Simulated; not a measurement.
# AgAlSe2, PBEsol: a self-consistent calculation at fixed positions

Program: an electronic-structure code (development build), plane waves with its own PAW datasets. The cell is a known structure type with other elements put in, then strained and with its atoms displaced. It was generated, and needn't be a real material.

## Input

Lengths are in Å, energies in eV and positions fractional. Keys for the starting density, mixing and convergence are left out.

```yaml
crystal:
  lattice:
    - [3.705993, -0.008954, 0.002229]
    - [-1.860751, 3.219663, -0.004406]
    - [0.004355, -0.007429, 7.223581]
  atoms:
    - { symbol: Ag, position: [0.353063, 0.670643, 0.529275] }
    - { symbol: Al, position: [0.02331, 0.9959, 0.007243] }
    - { symbol: Se, position: [0.345572, 0.660797, 0.184608] }
    - { symbol: Se, position: [0.670909, 0.311583, 0.81167] }
kpoints:
  mp_grid: { grid: [6, 6, 3], shift: [0.0, 0.0, 0.0] }
magnetization:
  spin_polarized: false
scf:
  occupations: { method: fermi_dirac }
  lower_state_search: "off"
hamiltonian:
  pseudopotentials: { kind: paw }
  xc: pbesol
basis:
  ecutwfc: 420
```

## Result

- Free energy: -18897.1331 eV per cell, -4724.2833 eV per atom (its zero depends on the PAW datasets)
- Energy extrapolated to zero smearing: -18897.1326 eV per cell
- Valence electrons: 54
- k-points at the start of the run: 56
- Spin: not polarised

Electrons near each atom are the smooth valence density's integral over a sphere (radii in Å: Ag 1.40, Al 1.40, Se 1.40). The spheres may overlap, only waves up to 11 Å⁻¹ are summed, and the values aren't ionic charges.

| Atom | Electrons |
|---|---|
| Ag 1 | 17.91 |
| Al 2 | 2.23 |
| Se 3 | 15.21 |
| Se 4 | 15.11 |

Long-wave Fourier components of the smooth valence density, as the integral over the cell of the density times exp(-iG·r), in electrons:

| h k l | d, Å | Re | Im |
|---|---|---|---|
| 0 0 1 | 7.224 | -3.50 | 3.23 |
| 0 0 2 | 3.612 | -2.82 | -5.54 |
| 1 -1 0 | 3.218 | -16.6 | 13.6 |
| 0 1 0 | 3.215 | -16.0 | 10.7 |
| 1 0 0 | 3.204 | -19.2 | -10.0 |
| 1 -1 1 | 2.942 | 15.8 | -13.8 |
| 0 1 -1 | 2.940 | -13.1 | -11.2 |
| 1 -1 -1 | 2.937 | -13.5 | -7.07 |
| 0 1 1 | 2.935 | 18.0 | -10.5 |
| 1 0 1 | 2.929 | -11.7 | 9.12 |
| 1 0 -1 | 2.929 | 18.4 | 10.2 |
| 0 0 3 | 2.408 | -26.1 | 4.80 |
| 1 -1 2 | 2.405 | 17.3 | 8.34 |
| 0 1 -2 | 2.404 | -13.9 | 6.40 |

This state isn't known to be the ground state.
